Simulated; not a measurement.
# Br2K2F8, r2SCAN: a self-consistent calculation at fixed positions

Program: an electronic-structure code (development build), plane waves with its own PAW datasets. The cell is strained, with displaced atoms. It was generated, and needn't be a real material.

## Input

Lengths are in Å, energies in eV and positions fractional. Keys for the starting density, mixing and convergence are left out.

```yaml
crystal:
  lattice:
    - [0.152171, 6.327083, -0.129407]
    - [6.099994, 0.152171, 0.011943]
    - [3.115265, 3.356847, -5.624418]
  atoms:
    - { symbol: Br, position: [0.514744, 0.001408, 0.99676] }
    - { symbol: Br, position: [0.003714, 0.503789, 0.995994] }
    - { symbol: K, position: [0.750845, 0.750875, 0.496522] }
    - { symbol: K, position: [0.260078, 0.252549, 0.496275] }
    - { symbol: F, position: [0.536292, 0.021064, 0.24524] }
    - { symbol: F, position: [0.026244, 0.225089, 0.243978] }
    - { symbol: F, position: [0.228459, 0.72749, 0.236276] }
    - { symbol: F, position: [0.716382, 0.524506, 0.245534] }
    - { symbol: F, position: [0.980431, 0.775029, 0.756666] }
    - { symbol: F, position: [0.460925, 0.953535, 0.754672] }
    - { symbol: F, position: [0.281914, 0.477802, 0.747624] }
    - { symbol: F, position: [0.767472, 0.276988, 0.767679] }
kpoints:
  mp_grid: { grid: [4, 4, 3], shift: [0.0, 0.5, 0.0] }
magnetization:
  spin_polarized: false
scf:
  occupations: { method: cold, width: 0.2807 }
  lower_state_search: "off"
hamiltonian:
  pseudopotentials: { kind: paw }
  xc: r2scan
basis:
  ecutwfc: 500
```

## Result

- Free energy: -15146.1219 eV per cell, -1262.1768 eV per atom (its zero depends on the PAW datasets)
- Energy extrapolated to zero smearing: -15146.1219 eV per cell
- Valence electrons: 88
- k-points at the start of the run: 24
- Spin: not polarised

Electrons near each atom are the smooth valence density's integral over a sphere (radii in Å: Br 1.40, K 1.40, F 0.96). The spheres may overlap, only waves up to 11 Å⁻¹ are summed, and the values aren't ionic charges.

| Atom | Electrons |
|---|---|
| Br 1 | 6.45 |
| Br 2 | 6.75 |
| K 3 | 7.83 |
| K 4 | 7.82 |
| F 5 | 6.67 |
| F 6 | 6.70 |
| F 7 | 6.69 |
| F 8 | 6.71 |
| F 9 | 6.71 |
| F 10 | 6.65 |
| F 11 | 6.72 |
| F 12 | 6.72 |

Long-wave Fourier components of the smooth valence density, as its integral over the cell times exp(-iG·r), in electrons:

| h k l | d, Å | Re | Im |
|---|---|---|---|
| 1 0 1 | 5.594 | 1.83 | 0.66 |
| 0 0 1 | 5.562 | -2.16 | -0.14 |
| 1 0 0 | 5.397 | -1.25 | -0.10 |
| 0 1 0 | 5.357 | -0.23 | 1.26 |
| 0 1 1 | 5.333 | -0.70 | -0.36 |
| 1 1 1 | 4.498 | -10.8 | 0.47 |
| 1 -1 0 | 4.282 | -12.2 | 0.57 |
| 1 1 2 | 3.542 | -19.6 | 1.45 |
| 1 1 0 | 3.454 | -16.1 | -0.01 |
| 1 -1 1 | 3.447 | -18.2 | -0.54 |
| 1 -1 -1 | 3.342 | -19.3 | 0.99 |
| 1 0 2 | 3.258 | -1.54 | 0.80 |
| 0 1 -1 | 3.175 | 1.00 | 0.30 |
| 0 1 2 | 3.160 | 1.22 | -0.63 |

This state isn't known to be the ground state.
